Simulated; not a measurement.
# NaHg5Sn4, PBE: a self-consistent calculation at fixed positions

Program: an electronic-structure code (development build), plane waves with its own PAW datasets. The cell is disordered. It was generated, and needn't be a real material.

## Input

Lengths are in Å, energies in eV and positions fractional. Keys for the starting density, mixing and convergence are left out.

```yaml
crystal:
  lattice:
    - [5.98106, 0.639636, -0.890828]
    - [-2.599101, 7.051859, 1.205635]
    - [-0.435186, -0.359344, 7.223196]
  atoms:
    - { symbol: Na, position: [0.978752, 0.536491, 0.698745] }
    - { symbol: Hg, position: [0.242543, 0.966885, 0.578221] }
    - { symbol: Hg, position: [0.399553, 0.390152, 0.577639] }
    - { symbol: Sn, position: [0.006354, 0.643453, 0.232021] }
    - { symbol: Sn, position: [0.938726, 0.950657, 0.88923] }
    - { symbol: Hg, position: [0.401008, 0.800721, 0.989009] }
    - { symbol: Sn, position: [0.87931, 0.202064, 0.403648] }
    - { symbol: Hg, position: [0.260522, 0.311184, 0.143815] }
    - { symbol: Sn, position: [0.64515, 0.221075, 0.964166] }
    - { symbol: Hg, position: [0.574884, 0.795696, 0.425888] }
kpoints:
  mp_grid: { grid: [3, 3, 3], shift: [0.5, 0.5, 0.5] }
magnetization:
  spin_polarized: false
scf:
  occupations: { method: fermi_dirac, width: 0.1207 }
  lower_state_search: "off"
hamiltonian:
  pseudopotentials: { kind: paw }
  xc: pbe
basis:
  ecutwfc: 420
```

## Result

- Free energy: -94649.8153 eV per cell, -9464.9815 eV per atom (its zero depends on the PAW datasets)
- Energy extrapolated to zero smearing: -94649.6857 eV per cell
- Valence electrons: 165
- k-points at the start of the run: 14
- Spin: not polarised

Electrons near each atom are the smooth valence density's integral over a sphere (radii in Å: Na 1.40, Hg 1.40, Sn 1.40). The spheres may overlap, only waves up to 11 Å⁻¹ are summed, and the values aren't ionic charges.

| Atom | Electrons |
|---|---|
| Na 1 | 8.20 |
| Hg 2 | 18.51 |
| Hg 3 | 18.51 |
| Sn 4 | 12.02 |
| Sn 5 | 12.03 |
| Hg 6 | 18.51 |
| Sn 7 | 12.05 |
| Hg 8 | 18.48 |
| Sn 9 | 12.06 |
| Hg 10 | 18.49 |

Long-wave Fourier components of the smooth valence density, as its integral over the cell times exp(-iG·r), in electrons:

| h k l | d, Å | Re | Im |
|---|---|---|---|
| 0 1 0 | 7.322 | 9.87 | 1.36 |
| 0 0 1 | 7.059 | -8.75 | -4.94 |
| 1 0 0 | 5.769 | -12.2 | -24.9 |
| 0 1 1 | 5.304 | 1.67 | 9.52 |
| 1 -1 0 | 5.179 | 1.18 | 8.60 |
| 1 0 -1 | 4.933 | 1.93 | 4.33 |
| 0 1 -1 | 4.886 | 4.54 | -10.4 |
| 1 -1 -1 | 4.706 | -33.0 | 1.39 |
| 1 0 1 | 4.112 | 4.96 | -0.54 |
| 1 1 0 | 4.078 | -2.03 | -1.20 |
| 1 -1 1 | 3.792 | 4.84 | 0.55 |
| 1 1 -1 | 3.668 | 5.22 | -3.13 |
| 0 2 0 | 3.661 | -22.8 | 30.9 |
| 0 0 2 | 3.530 | 33.3 | -8.51 |

This state isn't known to be the ground state.
